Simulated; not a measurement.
# Cl2Zn6, a composed functional: a self-consistent calculation at fixed positions

Program: an electronic-structure code (development build), plane waves with its own PAW datasets. The cell is a known structure type with other elements put in, at an estimated volume. It was generated, and needn't be a real material.

## Input

Lengths are in Å, energies in eV and positions fractional. Keys for the starting density, mixing and convergence are left out.

```yaml
crystal:
  lattice:
    - [2.821063, 4.886221, 0.0]
    - [-2.821063, 4.886221, 0.0]
    - [0.0, 0.0, 5.167409]
  atoms:
    - { symbol: Cl, position: [0.0, 0.0, 0.0] }
    - { symbol: Cl, position: [0.0, 0.0, 0.5] }
    - { symbol: Zn, position: [0.325, 0.675, 0.25] }
    - { symbol: Zn, position: [0.325, 0.0, 0.75] }
    - { symbol: Zn, position: [0.0, 0.325, 0.25] }
    - { symbol: Zn, position: [0.675, 0.325, 0.75] }
    - { symbol: Zn, position: [0.675, 0.0, 0.25] }
    - { symbol: Zn, position: [0.0, 0.675, 0.75] }
kpoints:
  mp_grid: { grid: [4, 4, 4], shift: [0.0, 0.0, 0.5] }
magnetization:
  spin_polarized: false
scf:
  occupations: { method: fermi_dirac }
  lower_state_search: "off"
hamiltonian:
  pseudopotentials: { kind: paw }
  xc: { exchange: rpw86, correlation: none }
basis:
  ecutwfc: 420
```

## Result

- Free energy: -21998.4483 eV per cell, -2749.8060 eV per atom (its zero depends on the PAW datasets)
- Energy extrapolated to zero smearing: -21998.3966 eV per cell
- Valence electrons: 86
- k-points at the start of the run: 8
- Spin: not polarised

Electrons near each atom are the smooth valence density's integral over a sphere (radii in Å: Cl 1.28, Zn 1.40). The spheres may overlap, only waves up to 11 Å⁻¹ are summed, and the values aren't ionic charges.

| Atom | Electrons |
|---|---|
| Cl 1 | 6.82 |
| Cl 2 | 6.82 |
| Zn 3 | 11.38 |
| Zn 4 | 11.38 |
| Zn 5 | 11.38 |
| Zn 6 | 11.38 |
| Zn 7 | 11.38 |
| Zn 8 | 11.38 |

Long-wave Fourier components of the smooth valence density, as its integral over the cell times exp(-iG·r), in electrons:

| h k l | d, Å | Re | Im |
|---|---|---|---|
| 0 1 0 | 4.886 | 12.3 | 0.00 |
| 1 0 0 | 4.886 | 12.3 | 0.00 |
| 1 1 0 | 4.886 | 12.3 | 0.00 |
| 1 2 0 | 2.821 | -17.8 | 0.00 |
| 2 1 0 | 2.821 | -17.8 | 0.00 |
| 1 -1 0 | 2.821 | -17.8 | 0.00 |
| 0 0 2 | 2.584 | -40.8 | 0.00 |
| 1 2 1 | 2.476 | 38.9 | 0.00 |
| 1 2 -1 | 2.476 | -38.9 | 0.00 |
| 2 1 1 | 2.476 | -38.9 | 0.00 |
| 2 1 -1 | 2.476 | 38.9 | 0.00 |
| 1 -1 1 | 2.476 | 38.9 | 0.00 |
| 1 -1 -1 | 2.476 | -38.9 | 0.00 |
| 0 2 0 | 2.443 | 2.69 | 0.00 |

This state isn't known to be the ground state.
